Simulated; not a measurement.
# Tl3, a composed functional: a self-consistent calculation at fixed positions

Program: an electronic-structure code (development build), plane waves with its own PAW datasets. The cell is a crystal's, with a point defect. It was generated, and needn't be a real material.

## Input

Lengths are in Å, energies in eV and positions fractional. Keys for the starting density, mixing and convergence are left out.

```yaml
crystal:
  lattice:
    - [4.369832, 0.069034, 0.031842]
    - [0.069034, 4.724447, 0.107067]
    - [0.031842, 0.107067, 4.463777]
  atoms:
    - { symbol: Tl, position: [0.974339, 0.500641, 0.486438] }
    - { symbol: Tl, position: [0.525546, 0.002234, 0.500987] }
    - { symbol: Tl, position: [0.461802, 0.5195, 0.00877] }
kpoints:
  mp_grid: { grid: [4, 4, 4], shift: [0.5, 0.5, 0.5] }
magnetization:
  spin_polarized: false
scf:
  occupations: { method: cold, width: 0.1156 }
  lower_state_search: "off"
hamiltonian:
  pseudopotentials: { kind: paw }
  xc: { exchange: { rpbe: 0.7, pbe: 0.3 }, correlation: pbe }
basis:
  ecutwfc: 420
```

## Result

- Free energy: -34363.1260 eV per cell, -11454.3753 eV per atom (its zero depends on the PAW datasets)
- Energy extrapolated to zero smearing: -34363.1248 eV per cell
- Valence electrons: 39
- k-points at the start of the run: 32
- Spin: not polarised

Electrons near each atom are the smooth valence density's integral over a sphere (radii in Å: Tl 1.40). The spheres may overlap, only waves up to 11 Å⁻¹ are summed, and the values aren't ionic charges.

| Atom | Electrons |
|---|---|
| Tl 1 | 11.32 |
| Tl 2 | 11.28 |
| Tl 3 | 11.30 |

Long-wave Fourier components of the smooth valence density, as its integral over the cell times exp(-iG·r), in electrons:

| h k l | d, Å | Re | Im |
|---|---|---|---|
| 0 1 0 | 4.719 | -9.72 | 1.10 |
| 0 0 1 | 4.460 | -9.47 | -1.27 |
| 1 0 0 | 4.368 | -9.10 | 0.77 |
| 0 1 1 | 3.319 | -7.51 | 2.12 |
| 1 1 0 | 3.254 | -7.31 | 1.00 |
| 0 1 -1 | 3.169 | -7.29 | -0.10 |
| 1 -1 0 | 3.159 | -7.54 | 2.44 |
| 1 0 1 | 3.142 | -6.96 | -4.29 |
| 1 0 -1 | 3.100 | -6.86 | -3.72 |
| 1 1 1 | 2.683 | 17.8 | 0.74 |
| 1 -1 -1 | 2.604 | 16.9 | 2.01 |
| 1 1 -1 | 2.578 | 17.0 | 0.43 |
| 1 -1 1 | 2.552 | 16.5 | 2.26 |
| 0 2 0 | 2.359 | 15.0 | -1.42 |

This state isn't known to be the ground state.
